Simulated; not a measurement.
# Se4Na4K4, r2SCAN: a self-consistent calculation at fixed positions

Program: an electronic-structure code (development build), plane waves with its own PAW datasets. The cell is a known structure type with other elements put in, at an estimated volume, with no exact symmetry. It was generated, and needn't be a real material.

## Input

Lengths are in Å, energies in eV and positions fractional. Keys for the starting density, mixing and convergence are left out.

```yaml
crystal:
  lattice:
    - [7.83414593, 9.523e-05, 0.000124]
    - [5.654e-05, 4.6792989, -0.00010714]
    - [0.00013392, -0.00019245, 8.40486504]
  atoms:
    - { symbol: Se, position: [0.219415, 0.283444, 0.436019] }
    - { symbol: Se, position: [0.284722, 0.724702, 0.884581] }
    - { symbol: Se, position: [0.722947, 0.211532, 0.094649] }
    - { symbol: Se, position: [0.805651, 0.768387, 0.619139] }
    - { symbol: Na, position: [0.361023, 0.231011, 0.094398] }
    - { symbol: Na, position: [0.171105, 0.843029, 0.592781] }
    - { symbol: Na, position: [0.842236, 0.268938, 0.451367] }
    - { symbol: Na, position: [0.664268, 0.703628, 0.921175] }
    - { symbol: K, position: [0.500653, 0.234658, 0.716981] }
    - { symbol: K, position: [0.999907, 0.751786, 0.190024] }
    - { symbol: K, position: [0.973045, 0.215526, 0.824843] }
    - { symbol: K, position: [0.526317, 0.757657, 0.313263] }
kpoints:
  mp_grid: { grid: [3, 4, 2], shift: [0.0, 0.5, 0.0] }
magnetization:
  spin_polarized: false
scf:
  occupations: { method: fermi_dirac }
  lower_state_search: "off"
hamiltonian:
  pseudopotentials: { kind: paw }
  xc: r2scan
basis:
  ecutwfc: 500
```

## Result

- Free energy: -34051.4513 eV per cell, -2837.6209 eV per atom (its zero depends on the PAW datasets)
- Energy extrapolated to zero smearing: -34051.4513 eV per cell
- Valence electrons: 136
- k-points at the start of the run: 12
- Spin: not polarised

Electrons near each atom are the smooth valence density's integral over a sphere (radii in Å: Se 1.40, Na 1.40, K 1.40). The spheres may overlap, only waves up to 11 Å⁻¹ are summed, and the values aren't ionic charges.

| Atom | Electrons |
|---|---|
| Se 1 | 15.09 |
| Se 2 | 15.09 |
| Se 3 | 15.14 |
| Se 4 | 15.14 |
| Na 5 | 8.28 |
| Na 6 | 8.48 |
| Na 7 | 8.35 |
| Na 8 | 8.37 |
| K 9 | 7.89 |
| K 10 | 7.84 |
| K 11 | 7.88 |
| K 12 | 7.84 |

Long-wave Fourier components of the smooth valence density, as the integral over the cell of the density times exp(-iG·r), in electrons:

| h k l | d, Å | Re | Im |
|---|---|---|---|
| 0 0 1 | 8.405 | -0.02 | 7.64 |
| 1 0 0 | 7.834 | 1.15 | 2.53 |
| 1 0 1 | 5.731 | -13.8 | 7.31 |
| 1 0 -1 | 5.731 | -17.3 | 2.52 |
| 0 1 0 | 4.679 | 4.37 | -0.87 |
| 0 0 2 | 4.202 | 13.8 | -3.26 |
| 0 1 -1 | 4.088 | 18.4 | 0.33 |
| 0 1 1 | 4.088 | -20.1 | 3.19 |
| 1 1 0 | 4.017 | 2.62 | 4.25 |
| 1 -1 0 | 4.017 | 2.14 | 1.00 |
| 2 0 0 | 3.917 | -33.1 | 5.90 |
| 1 0 2 | 3.703 | 26.4 | -6.13 |
| 1 0 -2 | 3.703 | -19.6 | 1.98 |
| 1 1 -1 | 3.625 | 16.7 | -1.48 |

This state isn't known to be the ground state.
